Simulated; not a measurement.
# Li4Co2Sn2S8, r2SCAN: a self-consistent calculation at fixed positions

Program: an electronic-structure code (development build), plane waves with its own PAW datasets. The cell is a crystal's, with a point defect. It was generated, and needn't be a real material.

## Input

Lengths are in Å, energies in eV and positions fractional. Keys for the starting density, mixing and convergence are left out.

```yaml
crystal:
  lattice:
    - [6.288872, 0.027053, 0.062987]
    - [0.028654, 6.665275, 0.023391]
    - [0.080493, 0.027653, 7.841031]
  atoms:
    - { symbol: Li, position: [0.286292, 0.174059, 0.466277] }
    - { symbol: Li, position: [0.806832, 0.843011, 0.955372] }
    - { symbol: Li, position: [0.325953, 0.644652, 0.181681] }
    - { symbol: Li, position: [0.792114, 0.338963, 0.6872] }
    - { symbol: Co, position: [0.79128, 0.322742, 0.208012] }
    - { symbol: Co, position: [0.278786, 0.665643, 0.719717] }
    - { symbol: Sn, position: [0.273283, 0.166571, 0.976258] }
    - { symbol: S, position: [0.80207, 0.821746, 0.455503] }
    - { symbol: S, position: [0.433342, 0.317826, 0.209874] }
    - { symbol: S, position: [0.912984, 0.668595, 0.689987] }
    - { symbol: S, position: [0.91219, 0.179674, 0.951229] }
    - { symbol: S, position: [0.441331, 0.795777, 0.461958] }
    - { symbol: S, position: [0.431907, 0.829127, 0.951061] }
    - { symbol: S, position: [0.93396, 0.182409, 0.453302] }
    - { symbol: S, position: [0.430315, 0.319507, 0.720427] }
    - { symbol: Sn, position: [0.915256, 0.671092, 0.196612] }
kpoints:
  mp_grid: { grid: [3, 3, 3], shift: [0.5, 0.5, 0.5] }
magnetization:
  spin_polarized: false
scf:
  occupations: { method: gaussian, width: 0.0539 }
  lower_state_search: "off"
hamiltonian:
  pseudopotentials: { kind: paw }
  xc: r2scan
basis:
  ecutwfc: 500
```

## Result

- Free energy: -30412.1464 eV per cell, -1900.7591 eV per atom (its zero depends on the PAW datasets)
- Energy extrapolated to zero smearing: -30412.1321 eV per cell
- Valence electrons: 122
- k-points at the start of the run: 14
- Spin: not polarised

Electrons near each atom are the smooth valence density's integral over a sphere (radii in Å: Li 1.40, Co 1.39, Sn 1.40, S 1.32). The spheres may overlap, only waves up to 11 Å⁻¹ are summed, and the values aren't ionic charges.

| Atom | Electrons |
|---|---|
| Li 1 | 2.95 |
| Li 2 | 3.11 |
| Li 3 | 3.05 |
| Li 4 | 3.12 |
| Co 5 | 16.62 |
| Co 6 | 16.34 |
| Sn 7 | 12.44 |
| S 8 | 5.35 |
| S 9 | 5.47 |
| S 10 | 5.34 |
| S 11 | 5.46 |
| S 12 | 5.23 |
| S 13 | 5.38 |
| S 14 | 5.28 |
| S 15 | 5.35 |
| Sn 16 | 12.40 |

Long-wave Fourier components of the smooth valence density, as its integral over the cell times exp(-iG·r), in electrons:

| h k l | d, Å | Re | Im |
|---|---|---|---|
| 0 0 1 | 7.840 | 11.0 | -5.56 |
| 0 1 0 | 6.665 | -11.5 | -0.96 |
| 1 0 0 | 6.288 | 5.93 | -2.03 |
| 0 1 1 | 5.095 | -11.9 | -9.56 |
| 0 1 -1 | 5.061 | 18.4 | -15.3 |
| 1 0 1 | 4.954 | 29.9 | -15.1 |
| 1 0 -1 | 4.857 | -28.7 | 6.75 |
| 1 1 0 | 4.593 | 6.34 | -3.27 |
| 1 -1 0 | 4.554 | -11.8 | -4.96 |
| 1 1 1 | 3.997 | -15.0 | 1.94 |
| 1 -1 1 | 3.955 | -12.1 | -7.31 |
| 1 1 -1 | 3.930 | 1.15 | -11.1 |
| 1 -1 -1 | 3.921 | 17.3 | -10.4 |
| 0 0 2 | 3.920 | -16.7 | -12.5 |

This state isn't known to be the ground state.
